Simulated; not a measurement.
# Fe3F18Rb6K3, r2SCAN: a self-consistent calculation at fixed positions

Program: an electronic-structure code (development build), plane waves with its own PAW datasets. The cell is a slab in vacuum. It was generated, and needn't be a real material.

## Input

Lengths are in Å, energies in eV and positions fractional. Keys for the starting density, mixing and convergence are left out.

```yaml
crystal:
  lattice:
    - [10.977757, 0.0, 0.0]
    - [1.771832, -6.001827, 0.0]
    - [0.0, 0.0, 24.6321738]
  atoms:
    - { symbol: Fe, position: [0.41032, 0.259412, 0.42819767], spin: 4.0 }
    - { symbol: Fe, position: [0.872797, 0.533662, 0.54255901], spin: -4.0 }
    - { symbol: Fe, position: [0.31584, 0.805262, 0.65492286], spin: 4.0 }
    - { symbol: F, position: [0.527999, 0.981618, 0.40885937] }
    - { symbol: F, position: [0.988415, 0.264285, 0.51911249] }
    - { symbol: F, position: [0.435668, 0.526032, 0.62720999] }
    - { symbol: F, position: [0.032334, 0.938499, 0.39238696] }
    - { symbol: F, position: [0.484437, 0.226599, 0.50576263] }
    - { symbol: F, position: [0.936414, 0.500774, 0.61430841] }
    - { symbol: F, position: [0.83404, 0.246688, 0.34897495] }
    - { symbol: F, position: [0.291438, 0.532987, 0.45828528] }
    - { symbol: F, position: [0.750591, 0.803703, 0.56413201] }
    - { symbol: F, position: [0.319611, 0.279355, 0.3618953] }
    - { symbol: F, position: [0.784822, 0.562467, 0.47152659] }
    - { symbol: F, position: [0.235331, 0.831444, 0.58473943] }
    - { symbol: F, position: [0.519017, 0.399105, 0.41204891] }
    - { symbol: F, position: [0.978293, 0.677549, 0.51942005] }
    - { symbol: F, position: [0.43909, 0.970632, 0.63147232] }
    - { symbol: F, position: [0.837183, 0.800984, 0.34507714] }
    - { symbol: F, position: [0.304735, 0.065136, 0.45606667] }
    - { symbol: F, position: [0.752116, 0.358606, 0.56644711] }
    - { symbol: Rb, position: [0.3205, 0.788621, 0.3523548] }
    - { symbol: Rb, position: [0.775311, 0.078309, 0.45727682] }
    - { symbol: Rb, position: [0.222668, 0.357983, 0.5707798] }
    - { symbol: Rb, position: [0.050415, 0.432792, 0.40579981] }
    - { symbol: Rb, position: [0.504937, 0.713782, 0.51412715] }
    - { symbol: Rb, position: [0.958622, 0.989467, 0.62174487] }
    - { symbol: K, position: [0.677189, 0.613671, 0.37909272] }
    - { symbol: K, position: [0.128965, 0.898328, 0.48811358] }
    - { symbol: K, position: [0.593821, 0.160647, 0.59788626] }
kpoints:
  mp_grid: { grid: [2, 3, 1], shift: [0.0, 0.5, 0.0] }
magnetization:
  spin_polarized: true
scf:
  occupations: { method: methfessel_paxton, width: 0.2 }
hamiltonian:
  pseudopotentials: { kind: paw }
  xc: r2scan
efield:
  axis: 3
  dipole_correction: true
  amplitude: -0.043
basis:
  ecutwfc: 500
```

## Result

- Free energy: -52352.1917 eV per cell, -1745.0731 eV per atom (its zero depends on the PAW datasets)
- Energy extrapolated to zero smearing: -52352.1840 eV per cell
- Valence electrons: 255
- k-points at the start of the run: 4
- Spin: collinear

Electrons near each atom are the smooth valence density's integral over a sphere (radii in Å: Fe 1.40, F 0.96, Rb 1.40, K 1.40). The spheres may overlap, only waves up to 11 Å⁻¹ are summed, and the values aren't ionic charges. The spin moments are the program's own, from other spheres that don't overlap.

| Atom | Electrons | Spin moment, μB |
|---|---|---|
| Fe 1 | 16.39 | 3.75 |
| Fe 2 | 16.47 | -3.84 |
| Fe 3 | 15.21 | 3.31 |
| F 4 | 6.74 | 0.11 |
| F 5 | 6.76 | -0.10 |
| F 6 | 6.69 | 0.09 |
| F 7 | 6.61 | -0.19 |
| F 8 | 6.72 | 0.07 |
| F 9 | 6.74 | -0.10 |
| F 10 | 6.51 | -0.47 |
| F 11 | 6.73 | 0.08 |
| F 12 | 6.75 | -0.10 |
| F 13 | 6.73 | 0.13 |
| F 14 | 6.73 | -0.10 |
| F 15 | 6.71 | 0.09 |
| F 16 | 6.81 | 0.15 |
| F 17 | 6.81 | -0.13 |
| F 18 | 6.69 | 0.08 |
| F 19 | 6.51 | -0.46 |
| F 20 | 6.73 | 0.06 |
| F 21 | 6.73 | -0.07 |
| Rb 22 | 7.43 | 0.00 |
| Rb 23 | 7.43 | 0.00 |
| Rb 24 | 7.43 | 0.00 |
| Rb 25 | 7.43 | 0.00 |
| Rb 26 | 7.43 | 0.00 |
| Rb 27 | 7.43 | 0.00 |
| K 28 | 7.88 | 0.00 |
| K 29 | 7.90 | 0.00 |
| K 30 | 7.89 | 0.00 |

Long-wave Fourier components of the smooth valence density, as its integral over the cell times exp(-iG·r), in electrons:

| h k l | d, Å | Re | Im |
|---|---|---|---|
| 0 0 1 | 24.632 | -210 | -2.87 |
| 0 0 2 | 12.316 | 105 | 3.40 |
| 1 0 0 | 10.528 | -10.7 | -7.41 |
| 1 0 1 | 9.681 | 13.0 | 3.90 |
| 1 0 -1 | 9.681 | -0.57 | 0.77 |
| 0 0 3 | 8.211 | -1.66 | -1.34 |
| 1 0 2 | 8.003 | 3.25 | -0.83 |
| 1 0 -2 | 8.003 | 5.56 | 17.4 |
| 1 0 3 | 6.475 | -31.7 | 7.07 |
| 1 0 -3 | 6.475 | 2.21 | -37.3 |
| 0 0 4 | 6.158 | -48.4 | -1.36 |
| 0 1 0 | 6.002 | -9.11 | 3.21 |
| 1 1 0 | 5.995 | -7.68 | -4.72 |
| 0 1 1 | 5.831 | -4.42 | 3.53 |

This state isn't known to be the ground state.
